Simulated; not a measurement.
# Cl2O2Sm2, PBE: a self-consistent calculation at fixed positions

Program: an electronic-structure code (development build), plane waves with its own PAW datasets. The cell is a known structure type with other elements put in, then strained and with its atoms displaced. It was generated, and needn't be a real material.

## Input

Lengths are in Å, energies in eV and positions fractional. Keys for the starting density, mixing and convergence are left out.

```yaml
crystal:
  lattice:
    - [3.81921, 0.009431, 0.008139]
    - [0.009431, 3.818503, 0.015239]
    - [0.016306, 0.030532, 7.619407]
  atoms:
    - { symbol: Cl, position: [0.499903, 0.993564, 0.651894] }
    - { symbol: Cl, position: [0.019752, 0.486865, 0.345926] }
    - { symbol: O, position: [0.993212, 0.995758, 0.992036] }
    - { symbol: O, position: [0.507354, 0.504611, 0.994387] }
    - { symbol: Sm, position: [0.504597, 0.01535, 0.14361] }
    - { symbol: Sm, position: [0.982975, 0.488712, 0.850161] }
kpoints:
  mp_grid: { grid: [5, 5, 3], shift: [0.5, 0.5, 0.0] }
magnetization:
  spin_polarized: false
scf:
  occupations: { method: fermi_dirac }
  lower_state_search: "off"
hamiltonian:
  pseudopotentials: { kind: paw }
  xc: pbe
basis:
  ecutwfc: 420
```

## Result

- Free energy: -19786.1326 eV per cell, -3297.6888 eV per atom (its zero depends on the PAW datasets)
- Energy extrapolated to zero smearing: -19785.4407 eV per cell
- Valence electrons: 58
- k-points at the start of the run: 38
- Spin: not polarised

Electrons near each atom are the smooth valence density's integral over a sphere (radii in Å: Cl 1.28, O 0.95, Sm 1.40). The spheres may overlap, only waves up to 11 Å⁻¹ are summed, and the values aren't ionic charges.

| Atom | Electrons |
|---|---|
| Cl 1 | 6.21 |
| Cl 2 | 6.21 |
| O 3 | 5.78 |
| O 4 | 5.79 |
| Sm 5 | 13.88 |
| Sm 6 | 13.94 |

Long-wave Fourier components of the smooth valence density, as its integral over the cell times exp(-iG·r), in electrons:

| h k l | d, Å | Re | Im |
|---|---|---|---|
| 0 0 1 | 7.619 | 21.4 | 0.79 |
| 1 0 0 | 3.819 | -0.09 | 1.31 |
| 0 1 0 | 3.818 | 0.00 | -1.69 |
| 0 0 2 | 3.810 | 1.40 | 0.61 |
| 0 1 1 | 3.425 | -0.39 | -9.09 |
| 1 0 1 | 3.420 | -1.34 | 10.1 |
| 1 0 -1 | 3.408 | 0.80 | -7.09 |
| 0 1 -1 | 3.403 | 0.85 | 7.81 |
| 0 1 2 | 2.708 | 0.79 | -19.9 |
| 1 1 0 | 2.707 | -12.9 | -0.42 |
| 1 0 2 | 2.703 | -0.91 | 20.9 |
| 1 -1 0 | 2.694 | -12.9 | -0.08 |
| 1 0 -2 | 2.692 | -0.40 | -20.4 |
| 0 1 -2 | 2.686 | 0.53 | 20.9 |

This state isn't known to be the ground state.
